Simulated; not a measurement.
# Pd2CeGa3, PBE: a self-consistent calculation at fixed positions

Program: an electronic-structure code (development build), plane waves with its own PAW datasets. The cell matches entry 1527129 of the Crystallography Open Database, at 1.009 times its volume per atom.

## Input

Lengths are in Å, energies in eV and positions fractional. Keys for the starting density, mixing and convergence are left out.

```yaml
crystal:
  lattice:
    - [5.413025, 0.0, 0.0]
    - [-2.706513, 4.687821, 0.0]
    - [0.0, 0.0, 4.266826]
  atoms:
    - { symbol: Pd, position: [0.3333, 0.6667, 0.0] }
    - { symbol: Pd, position: [0.6666, 0.3333, 0.0] }
    - { symbol: Ce, position: [0.0, 0.0, 0.0] }
    - { symbol: Ga, position: [0.5, 0.0, 0.5] }
    - { symbol: Ga, position: [0.5, 0.5, 0.5] }
    - { symbol: Ga, position: [0.0, 0.5, 0.5] }
kpoints:
  mp_grid: { grid: [4, 4, 4], shift: [0.0, 0.0, 0.5] }
magnetization:
  spin_polarized: false
scf:
  occupations: { method: fermi_dirac }
  lower_state_search: "off"
hamiltonian:
  pseudopotentials: { kind: paw }
  xc: pbe
basis:
  ecutwfc: 420
```

## Result

- Free energy: -31874.7248 eV per cell, -5312.4541 eV per atom (its zero depends on the PAW datasets)
- Energy extrapolated to zero smearing: -31874.6125 eV per cell
- Valence electrons: 87
- k-points at the start of the run: 14
- Spin: not polarised

Electrons near each atom are the smooth valence density's integral over a sphere (radii in Å: Pd 1.40, Ce 1.40, Ga 1.40). The spheres may overlap, only waves up to 11 Å⁻¹ are summed, and the values aren't ionic charges.

| Atom | Electrons |
|---|---|
| Pd 1 | 17.47 |
| Pd 2 | 17.47 |
| Ce 3 | 9.23 |
| Ga 4 | 12.21 |
| Ga 5 | 12.21 |
| Ga 6 | 12.21 |

Long-wave Fourier components of the smooth valence density, as its integral over the cell times exp(-iG·r), in electrons:

| h k l | d, Å | Re | Im |
|---|---|---|---|
| 0 1 0 | 4.688 | -18.1 | 0.00 |
| 1 -1 0 | 4.688 | -18.1 | 0.00 |
| 1 0 0 | 4.688 | -18.1 | 0.00 |
| 0 0 1 | 4.267 | 4.07 | 0.00 |
| 0 1 1 | 3.155 | 2.11 | 0.00 |
| 0 1 -1 | 3.155 | 2.11 | 0.00 |
| 1 0 1 | 3.155 | 2.11 | 0.00 |
| 1 0 -1 | 3.155 | 2.11 | 0.00 |
| 1 -1 1 | 3.155 | 2.11 | 0.00 |
| 1 -1 -1 | 3.155 | 2.11 | 0.00 |
| 1 1 0 | 2.707 | 16.4 | 0.01 |
| 1 -2 0 | 2.707 | 16.4 | 0.01 |
| 2 -1 0 | 2.707 | 16.4 | 0.01 |
| 0 2 0 | 2.344 | 16.8 | 0.00 |

This state isn't known to be the ground state.
